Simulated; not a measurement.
# CrF6K2Na, r2SCAN: a self-consistent calculation at fixed positions

Program: an electronic-structure code (development build), plane waves with its own PAW datasets. The cell is strained, with displaced atoms. It was generated, and needn't be a real material.

## Input

Lengths are in Å, energies in eV and positions fractional. Keys for the starting density, mixing and convergence are left out.

```yaml
crystal:
  lattice:
    - [-0.105915, 4.29501, 4.17546]
    - [4.312638, -0.041967, 4.111512]
    - [4.324255, 4.242678, -0.053583]
  atoms:
    - { symbol: Cr, position: [0.024298, 0.988065, 0.997151] }
    - { symbol: F, position: [0.793652, 0.247298, 0.192423] }
    - { symbol: F, position: [0.198299, 0.76929, 0.257806] }
    - { symbol: F, position: [0.227483, 0.753727, 0.751704] }
    - { symbol: F, position: [0.780289, 0.184707, 0.781863] }
    - { symbol: F, position: [0.207361, 0.245744, 0.774156] }
    - { symbol: F, position: [0.752229, 0.799467, 0.19783] }
    - { symbol: K, position: [0.202538, 0.245132, 0.28523] }
    - { symbol: K, position: [0.771439, 0.733437, 0.759502] }
    - { symbol: Na, position: [0.497453, 0.478019, 0.536883] }
kpoints:
  mp_grid: { grid: [4, 4, 4], shift: [0.5, 0.5, 0.5] }
magnetization:
  spin_polarized: false
scf:
  occupations: { method: fermi_dirac }
  lower_state_search: "off"
hamiltonian:
  pseudopotentials: { kind: paw }
  xc: r2scan
basis:
  ecutwfc: 500
```

## Result

- Free energy: -12825.2086 eV per cell, -1282.5209 eV per atom (its zero depends on the PAW datasets)
- Energy extrapolated to zero smearing: -12825.0152 eV per cell
- Valence electrons: 83
- k-points at the start of the run: 32
- Spin: not polarised

Electrons near each atom are the smooth valence density's integral over a sphere (radii in Å: Cr 1.40, F 0.96, K 1.40, Na 1.40). The spheres may overlap, only waves up to 11 Å⁻¹ are summed, and the values aren't ionic charges.

| Atom | Electrons |
|---|---|
| Cr 1 | 14.02 |
| F 2 | 6.72 |
| F 3 | 6.74 |
| F 4 | 6.72 |
| F 5 | 6.74 |
| F 6 | 6.76 |
| F 7 | 6.73 |
| K 8 | 7.80 |
| K 9 | 7.82 |
| Na 10 | 8.40 |

Long-wave Fourier components of the smooth valence density, as its integral over the cell times exp(-iG·r), in electrons:

| h k l | d, Å | Re | Im |
|---|---|---|---|
| 1 0 0 | 5.020 | 14.5 | -1.28 |
| 0 0 1 | 4.942 | 9.33 | 2.72 |
| 0 1 0 | 4.921 | 9.13 | -0.04 |
| 1 1 1 | 4.859 | 4.11 | 0.12 |
| 0 1 1 | 4.369 | 18.4 | -1.33 |
| 1 0 1 | 4.289 | 18.4 | 2.48 |
| 1 1 0 | 4.169 | 18.5 | 0.41 |
| 1 -1 0 | 3.095 | 16.0 | 1.65 |
| 1 0 -1 | 3.059 | 15.6 | 6.43 |
| 1 1 2 | 3.028 | 15.0 | -4.67 |
| 2 1 1 | 2.993 | 15.1 | -4.84 |
| 0 1 -1 | 2.986 | 16.0 | 2.62 |
| 1 2 1 | 2.976 | 14.6 | 3.39 |
| 1 -1 -1 | 2.656 | 1.55 | -1.63 |

This state isn't known to be the ground state.
